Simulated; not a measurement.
# CdBr2, a composed functional: a self-consistent calculation at fixed positions

Program: an electronic-structure code (development build), plane waves with its own PAW datasets. The cell is a known structure type with other elements put in, at an estimated volume. It was generated, and needn't be a real material.

## Input

Lengths are in Å, energies in eV and positions fractional. Keys for the starting density, mixing and convergence are left out.

```yaml
crystal:
  lattice:
    - [3.995929, 0.0, 0.0]
    - [-1.997965, 3.460584, 0.0]
    - [-1.997965, 1.153528, 6.561492]
  atoms:
    - { symbol: Cd, position: [0.0, 0.0, 0.0] }
    - { symbol: Br, position: [0.255, 0.745, 0.765] }
    - { symbol: Br, position: [0.745, 0.255, 0.235] }
kpoints:
  mp_grid: { grid: [3, 3, 2], shift: [0, 0, 0] }
magnetization:
  spin_polarized: false
scf:
  occupations: { method: fermi_dirac }
hamiltonian:
  pseudopotentials: { kind: paw }
  xc:
    exchange: pbe
    correlation: pbe
    exx: { coeff: 0.218, omega: 0.324 }
basis:
  ecutwfc: 420
```

## Result

The hybrid ran on the mesh above. Its free energy and density were then corrected to a 5×5×3 mesh, by adding the change that a PBE run showed between the two meshes.

- Free energy: -13830.0018 eV per cell, -4610.0006 eV per atom (its zero depends on the PAW datasets)
- Valence electrons: 34
- k-points at the start of the run: 8
- Spin: not polarised

Electrons near each atom are the smooth valence density's integral over a sphere (radii in Å: Cd 1.40, Br 1.40). The spheres may overlap, only waves up to 11 Å⁻¹ are summed, and the values aren't ionic charges.

| Atom | Electrons |
|---|---|
| Cd 1 | 18.57 |
| Br 2 | 6.10 |
| Br 3 | 6.10 |

Long-wave Fourier components of the smooth valence density, as its integral over the cell times exp(-iG·r), in electrons:

| h k l | d, Å | Re | Im |
|---|---|---|---|
| 0 0 1 | 6.561 | 19.1 | 0.00 |
| 0 1 0 | 3.408 | 14.2 | 0.00 |
| 1 0 0 | 3.408 | 14.2 | 0.00 |
| 1 -1 -1 | 3.408 | 14.2 | 0.00 |
| 0 0 2 | 3.281 | 7.72 | 0.00 |
| 0 1 1 | 3.265 | 7.54 | 0.00 |
| 1 -1 0 | 3.265 | 7.54 | 0.00 |
| 1 0 -1 | 3.265 | 7.54 | 0.00 |
| 0 1 -1 | 2.831 | 18.0 | 0.00 |
| 1 0 1 | 2.831 | 18.0 | 0.00 |
| 1 -1 -2 | 2.831 | 18.0 | 0.00 |
| 0 1 2 | 2.599 | 11.4 | 0.00 |
| 1 0 -2 | 2.599 | 11.4 | 0.00 |
| 1 -1 1 | 2.599 | 11.4 | 0.00 |

This state isn't known to be the ground state.
